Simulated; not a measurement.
# Mg12Pd4, r2SCAN: a self-consistent calculation at fixed positions

Program: an electronic-structure code (development build), plane waves with its own PAW datasets. The cell is a slab in vacuum. It was generated, and needn't be a real material.

## Input

Lengths are in Å, energies in eV and positions fractional. Keys for the starting density, mixing and convergence are left out.

```yaml
crystal:
  lattice:
    - [8.416711, 0.0, 0.0]
    - [-0.017142, 4.429593, 0.0]
    - [0.0, 0.0, 23.89445252]
  atoms:
    - { symbol: Mg, position: [0.56717, 0.715265, 0.35746254] }
    - { symbol: Mg, position: [0.611818, 0.188431, 0.52486994] }
    - { symbol: Mg, position: [0.059798, 0.702826, 0.47791652] }
    - { symbol: Mg, position: [0.074589, 0.205834, 0.63361525] }
    - { symbol: Mg, position: [0.909631, 0.764114, 0.36145806] }
    - { symbol: Mg, position: [0.934126, 0.290064, 0.53169813] }
    - { symbol: Mg, position: [0.422401, 0.796321, 0.45604964] }
    - { symbol: Mg, position: [0.418873, 0.271533, 0.6442689] }
    - { symbol: Mg, position: [0.247726, 0.234113, 0.42264286] }
    - { symbol: Mg, position: [0.262731, 0.716238, 0.59027102] }
    - { symbol: Mg, position: [0.753457, 0.20462, 0.41683697] }
    - { symbol: Mg, position: [0.742678, 0.760266, 0.57841218] }
    - { symbol: Pd, position: [0.244935, 0.764513, 0.35573111] }
    - { symbol: Pd, position: [0.293945, 0.263145, 0.52156623] }
    - { symbol: Pd, position: [0.75971, 0.71845, 0.47692117] }
    - { symbol: Pd, position: [0.775623, 0.250775, 0.62662984] }
kpoints:
  mp_grid: { grid: [2, 4, 1], shift: [0.0, 0.0, 0.0] }
magnetization:
  spin_polarized: false
scf:
  occupations: { method: fermi_dirac }
  lower_state_search: "off"
hamiltonian:
  pseudopotentials: { kind: paw }
  xc: r2scan
efield:
  axis: 3
  dipole_correction: true
  amplitude: 0.122
basis:
  ecutwfc: 500
```

## Result

- Free energy: -51057.4770 eV per cell, -3191.0923 eV per atom (its zero depends on the PAW datasets)
- Energy extrapolated to zero smearing: -51057.3516 eV per cell
- Valence electrons: 192
- k-points at the start of the run: 6
- Spin: not polarised

Electrons near each atom are the smooth valence density's integral over a sphere (radii in Å: Mg 1.40, Pd 1.40). The spheres may overlap, only waves up to 11 Å⁻¹ are summed, and the values aren't ionic charges.

| Atom | Electrons |
|---|---|
| Mg 1 | 8.85 |
| Mg 2 | 9.13 |
| Mg 3 | 9.05 |
| Mg 4 | 8.93 |
| Mg 5 | 8.84 |
| Mg 6 | 9.14 |
| Mg 7 | 9.02 |
| Mg 8 | 8.78 |
| Mg 9 | 9.13 |
| Mg 10 | 8.96 |
| Mg 11 | 9.04 |
| Mg 12 | 9.26 |
| Pd 13 | 17.21 |
| Pd 14 | 17.37 |
| Pd 15 | 17.51 |
| Pd 16 | 17.38 |

Long-wave Fourier components of the smooth valence density, as the integral over the cell of the density times exp(-iG·r), in electrons:

| h k l | d, Å | Re | Im |
|---|---|---|---|
| 0 0 1 | 23.895 | -158 | -1.79 |
| 0 0 2 | 11.947 | 77.5 | 0.32 |
| 1 0 0 | 8.417 | 0.25 | 2.50 |
| 0 0 3 | 7.965 | -2.43 | 3.46 |
| 1 0 1 | 7.939 | -9.86 | -2.04 |
| 1 0 -1 | 7.939 | 9.33 | -6.12 |
| 1 0 2 | 6.881 | 11.9 | 3.46 |
| 1 0 -2 | 6.881 | -12.0 | 10.0 |
| 0 0 4 | 5.974 | -27.8 | -5.02 |
| 1 0 3 | 5.785 | -4.36 | -3.40 |
| 1 0 -3 | 5.785 | 6.45 | -9.70 |
| 1 0 4 | 4.871 | -7.40 | 0.53 |
| 1 0 -4 | 4.871 | 2.89 | 3.60 |
| 0 0 5 | 4.779 | 10.1 | 1.03 |

This state isn't known to be the ground state.
